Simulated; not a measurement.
# F12K2Nb2, PBE: a self-consistent calculation at fixed positions

Program: an electronic-structure code (development build), plane waves with its own PAW datasets. The cell is strained, with displaced atoms. It was generated, and needn't be a real material.

## Input

Lengths are in Å, energies in eV and positions fractional. Keys for the starting density, mixing and convergence are left out.

```yaml
crystal:
  lattice:
    - [5.193837, 0.010856, 0.011982]
    - [0.010856, 5.20051, -0.014276]
    - [0.023248, -0.027698, 10.051203]
  atoms:
    - { symbol: F, position: [0.27929, 0.127013, 0.106931] }
    - { symbol: F, position: [0.135626, 0.719486, 0.890048] }
    - { symbol: F, position: [0.732302, 0.863342, 0.112687] }
    - { symbol: F, position: [0.861006, 0.27244, 0.893838] }
    - { symbol: F, position: [0.717452, 0.12038, 0.612379] }
    - { symbol: F, position: [0.875674, 0.716887, 0.394381] }
    - { symbol: F, position: [0.277455, 0.876934, 0.612467] }
    - { symbol: F, position: [0.135995, 0.283268, 0.394026] }
    - { symbol: F, position: [0.298352, 0.706577, 0.245251] }
    - { symbol: F, position: [0.715428, 0.717246, 0.754464] }
    - { symbol: F, position: [0.715769, 0.285439, 0.24878] }
    - { symbol: F, position: [0.284422, 0.293565, 0.751386] }
    - { symbol: K, position: [0.502059, 0.506974, 0.005023] }
    - { symbol: K, position: [0.494562, 0.503748, 0.501948] }
    - { symbol: Nb, position: [0.993352, 0.990106, 0.249296] }
    - { symbol: Nb, position: [0.007045, 0.998244, 0.752515] }
kpoints:
  mp_grid: { grid: [4, 4, 2], shift: [0.5, 0.0, 0.0] }
magnetization:
  spin_polarized: false
scf:
  occupations: { method: fermi_dirac }
  lower_state_search: "off"
hamiltonian:
  pseudopotentials: { kind: paw }
  xc: pbe
basis:
  ecutwfc: 420
```

## Result

- Free energy: -21891.2279 eV per cell, -1368.2017 eV per atom (its zero depends on the PAW datasets)
- Energy extrapolated to zero smearing: -21891.2279 eV per cell
- Valence electrons: 128
- k-points at the start of the run: 16
- Spin: not polarised

Electrons near each atom are the smooth valence density's integral over a sphere (radii in Å: F 0.96, K 1.40, Nb 1.40). The spheres may overlap, only waves up to 11 Å⁻¹ are summed, and the values aren't ionic charges.

| Atom | Electrons |
|---|---|
| F 1 | 6.61 |
| F 2 | 6.63 |
| F 3 | 6.64 |
| F 4 | 6.62 |
| F 5 | 6.61 |
| F 6 | 6.61 |
| F 7 | 6.63 |
| F 8 | 6.61 |
| F 9 | 6.62 |
| F 10 | 6.63 |
| F 11 | 6.62 |
| F 12 | 6.63 |
| K 13 | 7.87 |
| K 14 | 7.86 |
| Nb 15 | 10.82 |
| Nb 16 | 10.88 |

Long-wave Fourier components of the smooth valence density, as its integral over the cell times exp(-iG·r), in electrons:

| h k l | d, Å | Re | Im |
|---|---|---|---|
| 0 0 1 | 10.051 | 0.76 | 0.19 |
| 0 1 0 | 5.200 | 12.0 | 1.42 |
| 1 0 0 | 5.194 | 11.9 | -0.28 |
| 0 0 2 | 5.026 | -20.6 | -0.64 |
| 0 1 -1 | 4.629 | -0.27 | -0.76 |
| 1 0 1 | 4.623 | 0.94 | 0.72 |
| 0 1 1 | 4.608 | 0.58 | 1.35 |
| 1 0 -1 | 4.605 | -0.90 | 0.47 |
| 1 1 0 | 3.683 | 22.6 | 1.26 |
| 1 -1 0 | 3.667 | 23.1 | 0.43 |
| 0 1 -2 | 3.624 | -19.8 | 19.4 |
| 1 0 2 | 3.620 | -18.6 | 19.7 |
| 0 1 2 | 3.604 | -18.9 | -20.7 |
| 1 0 -2 | 3.603 | -18.3 | -20.6 |

This state isn't known to be the ground state.
